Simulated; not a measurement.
# Al16Ti7, a composed functional +U: a self-consistent calculation at fixed positions

Program: an electronic-structure code (development build), plane waves with its own PAW datasets. The cell is a crystal's, with a point defect. It was generated, and needn't be a real material.

## Input

Lengths are in Å, energies in eV and positions fractional. Keys for the starting density, mixing and convergence are left out.

```yaml
crystal:
  lattice:
    - [-0.014538, 7.939415, 0.00675]
    - [6.050769, -1.995956, 0.005284]
    - [-0.009295, -0.006873, -8.136449]
  atoms:
    - { symbol: Al, position: [0.016728, 0.000423, 0.001842], spin: 0.0 }
    - { symbol: Al, position: [0.496612, 0.973836, 0.995802], spin: 0.0 }
    - { symbol: Al, position: [0.496884, 0.997153, 0.502928], spin: 0.0 }
    - { symbol: Al, position: [0.995317, 0.99897, 0.510582], spin: 0.0 }
    - { symbol: Al, position: [0.578363, 0.34992, 0.254241], spin: 0.0 }
    - { symbol: Al, position: [0.067302, 0.346959, 0.271265], spin: 0.0 }
    - { symbol: Al, position: [0.086179, 0.359784, 0.749804], spin: 0.0 }
    - { symbol: Al, position: [0.604835, 0.337697, 0.745301], spin: 0.0 }
    - { symbol: Al, position: [0.39807, 0.640988, 0.261107], spin: 0.0 }
    - { symbol: Al, position: [0.912109, 0.665987, 0.238884], spin: 0.0 }
    - { symbol: Al, position: [0.913378, 0.608684, 0.744913], spin: 0.0 }
    - { symbol: Al, position: [0.417469, 0.637209, 0.732931], spin: 0.0 }
    - { symbol: Ti, position: [0.189232, 0.697971, 0.992743], spin: 1.0 }
    - { symbol: Ti, position: [0.663269, 0.721433, 0.000516], spin: 1.0 }
    - { symbol: Ti, position: [0.670185, 0.706955, 0.525116], spin: 1.0 }
    - { symbol: Ti, position: [0.171789, 0.690624, 0.508279], spin: 1.0 }
    - { symbol: Ti, position: [0.834216, 0.280376, 0.993549], spin: 1.0 }
    - { symbol: Ti, position: [0.823702, 0.297404, 0.51509], spin: 1.0 }
    - { symbol: Ti, position: [0.323328, 0.315417, 0.496535], spin: 1.0 }
    - { symbol: Al, position: [0.241699, 0.980044, 0.24346], spin: 0.0 }
    - { symbol: Al, position: [0.759533, 0.007051, 0.233495], spin: 0.0 }
    - { symbol: Al, position: [0.735854, 0.992049, 0.731133], spin: 0.0 }
    - { symbol: Al, position: [0.251333, 0.016093, 0.733815], spin: 0.0 }
kpoints:
  mp_grid: { grid: [3, 3, 3], shift: [0.0, 0.0, 0.0] }
magnetization:
  spin_polarized: true
scf:
  occupations: { method: fermi_dirac, width: 0.043 }
hamiltonian:
  pseudopotentials: { kind: paw }
  xc: { exchange: { rpw86: 0.4, pbe: 0.6 }, correlation: vwn5 }
  hubbard:
    projectors: all-electron-ortho-atomic
    sites: [{ species: Ti, l: d, u_eff: 6.24 }]
basis:
  ecutwfc: 420
```

## Result

- Free energy: -26565.4515 eV per cell, -1155.0196 eV per atom (its zero depends on the PAW datasets)
- Energy extrapolated to zero smearing: -26565.4291 eV per cell
- Valence electrons: 132
- k-points at the start of the run: 14
- Spin: collinear
- Total spin moment of the cell: about 2.1 μB

Electrons near each atom are the smooth valence density's integral over a sphere (radii in Å: Al 1.40, Ti 1.40). The spheres may overlap, only waves up to 11 Å⁻¹ are summed, and the values aren't ionic charges. The spin moments are the program's own, from other spheres that don't overlap.

| Atom | Electrons | Spin moment, μB |
|---|---|---|
| Al 1 | 2.21 | 0.01 |
| Al 2 | 2.34 | 0.01 |
| Al 3 | 2.35 | -0.01 |
| Al 4 | 2.32 | -0.01 |
| Al 5 | 2.11 | -0.03 |
| Al 6 | 2.26 | -0.02 |
| Al 7 | 2.38 | 0.00 |
| Al 8 | 2.32 | -0.02 |
| Al 9 | 2.25 | 0.00 |
| Al 10 | 2.22 | -0.01 |
| Al 11 | 2.41 | 0.00 |
| Al 12 | 2.34 | 0.00 |
| Ti 13 | 10.93 | -1.53 |
| Ti 14 | 11.02 | 1.62 |
| Ti 15 | 11.10 | -1.56 |
| Ti 16 | 11.02 | 1.63 |
| Ti 17 | 10.99 | 1.59 |
| Ti 18 | 11.09 | -1.59 |
| Ti 19 | 11.03 | 1.69 |
| Al 20 | 2.22 | -0.01 |
| Al 21 | 2.32 | 0.02 |
| Al 22 | 2.49 | -0.02 |
| Al 23 | 2.23 | 0.00 |

Long-wave Fourier components of the smooth valence density, as its integral over the cell times exp(-iG·r), in electrons:

| h k l | d, Å | Re | Im |
|---|---|---|---|
| 0 0 1 | 8.136 | -11.9 | 4.33 |
| 1 0 0 | 7.535 | 4.16 | 8.56 |
| 0 1 0 | 6.047 | -14.6 | 10.1 |
| 1 -1 0 | 5.668 | -11.1 | 9.06 |
| 1 0 -1 | 5.535 | 6.07 | 8.33 |
| 1 0 1 | 5.522 | 1.72 | 8.32 |
| 0 1 -1 | 4.859 | 6.99 | 10.8 |
| 0 1 1 | 4.848 | 5.75 | 8.03 |
| 1 -1 1 | 4.651 | -10.1 | 2.11 |
| 1 -1 -1 | 4.650 | -8.79 | 5.06 |
| 1 1 0 | 4.125 | 7.07 | -5.25 |
| 0 0 2 | 4.068 | 51.9 | -4.80 |
| 2 -1 0 | 3.776 | -33.4 | 5.95 |
| 2 0 0 | 3.768 | -30.3 | -6.74 |

A later search on this cell and these settings reached a lower state, so the state above isn't the ground state.
